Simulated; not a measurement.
# Na7Se14Ga7, a composed functional: a self-consistent calculation at fixed positions

Program: an electronic-structure code (development build), plane waves with its own PAW datasets. The cell is a slab in vacuum. It was generated, and needn't be a real material.

## Input

Lengths are in Å, energies in eV and positions fractional. Keys for the starting density, mixing and convergence are left out.

```yaml
crystal:
  lattice:
    - [6.897561, 0.0, 0.0]
    - [-1.085319, 3.567882, 0.0]
    - [0.0, 0.0, 39.09684865]
  atoms:
    - { symbol: Na, position: [0.51042, 0.436651, 0.21740883] }
    - { symbol: Na, position: [0.553194, 0.035963, 0.29373354] }
    - { symbol: Na, position: [0.628502, 0.585205, 0.38220305] }
    - { symbol: Na, position: [0.682649, 0.16374, 0.46907444] }
    - { symbol: Na, position: [0.716443, 0.678796, 0.55220635] }
    - { symbol: Na, position: [0.779364, 0.310414, 0.63299289] }
    - { symbol: Na, position: [0.889107, 0.869338, 0.7132047] }
    - { symbol: Se, position: [0.272038, 0.371468, 0.28102809] }
    - { symbol: Se, position: [0.354236, 0.95033, 0.36191664] }
    - { symbol: Se, position: [0.385108, 0.507994, 0.44161178] }
    - { symbol: Se, position: [0.453346, 0.053446, 0.52880329] }
    - { symbol: Se, position: [0.510381, 0.665696, 0.61620877] }
    - { symbol: Se, position: [0.6028, 0.228926, 0.69649024] }
    - { symbol: Se, position: [0.651578, 0.794694, 0.78259117] }
    - { symbol: Se, position: [0.811779, 0.097016, 0.23378409] }
    - { symbol: Se, position: [0.851009, 0.635875, 0.31880522] }
    - { symbol: Se, position: [0.944184, 0.221469, 0.40307] }
    - { symbol: Se, position: [0.986549, 0.783304, 0.48286051] }
    - { symbol: Se, position: [0.036449, 0.411254, 0.56883455] }
    - { symbol: Se, position: [0.0911, 0.924914, 0.65172761] }
    - { symbol: Se, position: [0.155765, 0.493224, 0.73683002] }
    - { symbol: Ga, position: [0.047142, 0.698007, 0.25490066] }
    - { symbol: Ga, position: [0.095053, 0.338101, 0.34014572] }
    - { symbol: Ga, position: [0.169975, 0.848999, 0.42385319] }
    - { symbol: Ga, position: [0.218301, 0.470969, 0.50837423] }
    - { symbol: Ga, position: [0.251324, 0.037674, 0.59048605] }
    - { symbol: Ga, position: [0.327716, 0.579992, 0.6717619] }
    - { symbol: Ga, position: [0.427891, 0.13949, 0.75739177] }
kpoints:
  mp_grid: { grid: [3, 5, 1], shift: [0.5, 0.0, 0.0] }
magnetization:
  spin_polarized: false
scf:
  occupations: { method: fermi_dirac, width: 0.1442 }
  lower_state_search: "off"
hamiltonian:
  pseudopotentials: { kind: paw }
  xc: { exchange: { pbe: 0.74, slater: 0.26 }, correlation: pbe }
efield:
  axis: 3
  dipole_correction: true
  amplitude: 0.189
basis:
  ecutwfc: 420
```

## Result

- Free energy: -112759.1442 eV per cell, -4027.1123 eV per atom (its zero depends on the PAW datasets)
- Energy extrapolated to zero smearing: -112758.9534 eV per cell
- Valence electrons: 378
- k-points at the start of the run: 8
- Spin: not polarised

Electrons near each atom are the smooth valence density's integral over a sphere (radii in Å: Na 1.40, Se 1.40, Ga 1.40). The spheres may overlap, only waves up to 11 Å⁻¹ are summed, and the values aren't ionic charges.

| Atom | Electrons |
|---|---|
| Na 1 | 8.26 |
| Na 2 | 8.44 |
| Na 3 | 8.42 |
| Na 4 | 8.37 |
| Na 5 | 8.40 |
| Na 6 | 8.48 |
| Na 7 | 8.47 |
| Se 8 | 15.12 |
| Se 9 | 15.07 |
| Se 10 | 15.16 |
| Se 11 | 15.13 |
| Se 12 | 15.12 |
| Se 13 | 15.03 |
| Se 14 | 14.84 |
| Se 15 | 15.04 |
| Se 16 | 15.05 |
| Se 17 | 15.13 |
| Se 18 | 15.11 |
| Se 19 | 15.14 |
| Se 20 | 15.14 |
| Se 21 | 14.94 |
| Ga 22 | 11.91 |
| Ga 23 | 11.94 |
| Ga 24 | 12.18 |
| Ga 25 | 11.97 |
| Ga 26 | 11.97 |
| Ga 27 | 11.92 |
| Ga 28 | 11.81 |

Long-wave Fourier components of the smooth valence density, as its integral over the cell times exp(-iG·r), in electrons:

| h k l | d, Å | Re | Im |
|---|---|---|---|
| 0 0 1 | 39.097 | -198 | 0.24 |
| 0 0 2 | 19.548 | -52.4 | 0.42 |
| 0 0 3 | 13.032 | 48.3 | 0.41 |
| 0 0 4 | 9.774 | 40.6 | 0.63 |
| 0 0 5 | 7.819 | -6.15 | -4.67 |
| 1 0 0 | 6.599 | 0.57 | -31.0 |
| 0 0 6 | 6.516 | -32.2 | 2.96 |
| 1 0 1 | 6.507 | -6.67 | 5.85 |
| 1 0 -1 | 6.507 | -13.1 | 62.8 |
| 1 0 2 | 6.252 | 9.78 | -8.30 |
| 1 0 -2 | 6.252 | 8.93 | -29.4 |
| 1 0 3 | 5.887 | 3.86 | -1.78 |
| 1 0 -3 | 5.887 | 13.8 | -21.9 |
| 0 0 7 | 5.585 | -9.29 | 3.72 |

This state isn't known to be the ground state.
